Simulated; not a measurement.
# Na2N4P2, a composed functional: a self-consistent calculation at fixed positions

Program: an electronic-structure code (development build), plane waves with its own PAW datasets. The cell is strained, with displaced atoms. It was generated, and needn't be a real material.

## Input

Lengths are in Å, energies in eV and positions fractional. Keys for the starting density, mixing and convergence are left out.

```yaml
crystal:
  lattice:
    - [-2.428184, 2.406525, 3.39925]
    - [2.397633, -2.400729, 3.373344]
    - [2.431723, 2.404268, -3.395119]
  atoms:
    - { symbol: Na, position: [0.501039, 0.514369, 0.003415] }
    - { symbol: Na, position: [0.23982, 0.745138, 0.483466] }
    - { symbol: "N", position: [0.374004, 0.252498, 0.373009] }
    - { symbol: "N", position: [0.7538, 0.132321, 0.137004] }
    - { symbol: "N", position: [0.883353, 0.004094, 0.637189] }
    - { symbol: "N", position: [0.997395, 0.612473, 0.883115] }
    - { symbol: P, position: [0.012888, 0.020417, 0.026652] }
    - { symbol: P, position: [0.745842, 0.245659, 0.48916] }
kpoints:
  mp_grid: { grid: [3, 3, 3], shift: [0, 0, 0] }
magnetization:
  spin_polarized: false
scf:
  occupations: { method: fermi_dirac }
hamiltonian:
  pseudopotentials: { kind: paw }
  xc:
    exchange: pbe
    correlation: pbe
    exx: { coeff: 0.267, omega: 0.218 }
basis:
  ecutwfc: 420
```

## Result

The hybrid ran on the mesh above. Its free energy and density were then corrected to a 5×5×5 mesh, by adding the change that a PBE run showed between the two meshes.

- Free energy: -6025.4730 eV per cell, -753.1841 eV per atom (its zero depends on the PAW datasets)
- Valence electrons: 48
- k-points at the start of the run: 14
- Spin: not polarised

Electrons near each atom are the smooth valence density's integral over a sphere (radii in Å: Na 1.40, N 1.02, P 1.39). The spheres may overlap, only waves up to 11 Å⁻¹ are summed, and the values aren't ionic charges.

| Atom | Electrons |
|---|---|
| Na 1 | 8.59 |
| Na 2 | 8.63 |
| N 3 | 5.62 |
| N 4 | 5.59 |
| N 5 | 5.47 |
| N 6 | 5.42 |
| P 7 | 8.30 |
| P 8 | 8.55 |

Long-wave Fourier components of the smooth valence density, as the integral over the cell of the density times exp(-iG·r), in electrons:

| h k l | d, Å | Re | Im |
|---|---|---|---|
| 1 0 -1 | 3.949 | -0.37 | 0.79 |
| 1 0 0 | 3.925 | -0.02 | -0.98 |
| 0 1 -1 | 3.919 | -1.51 | -0.27 |
| 0 1 0 | 3.915 | -1.34 | 0.63 |
| 0 0 1 | 3.411 | 0.19 | -1.51 |
| 1 -1 0 | 3.406 | -0.12 | 0.55 |
| 1 1 -1 | 3.386 | -0.71 | -0.56 |
| 1 -1 -1 | 2.415 | 7.97 | 0.11 |
| 2 0 -1 | 2.410 | 13.8 | -8.04 |
| 1 1 -2 | 2.409 | 12.9 | 7.23 |
| 1 -1 1 | 2.405 | 7.65 | 1.37 |
| 1 1 0 | 2.397 | 13.6 | 7.52 |
| 0 2 -1 | 2.392 | 14.0 | -10.0 |
| 1 0 -2 | 2.062 | -11.2 | -4.51 |

This state isn't known to be the ground state.
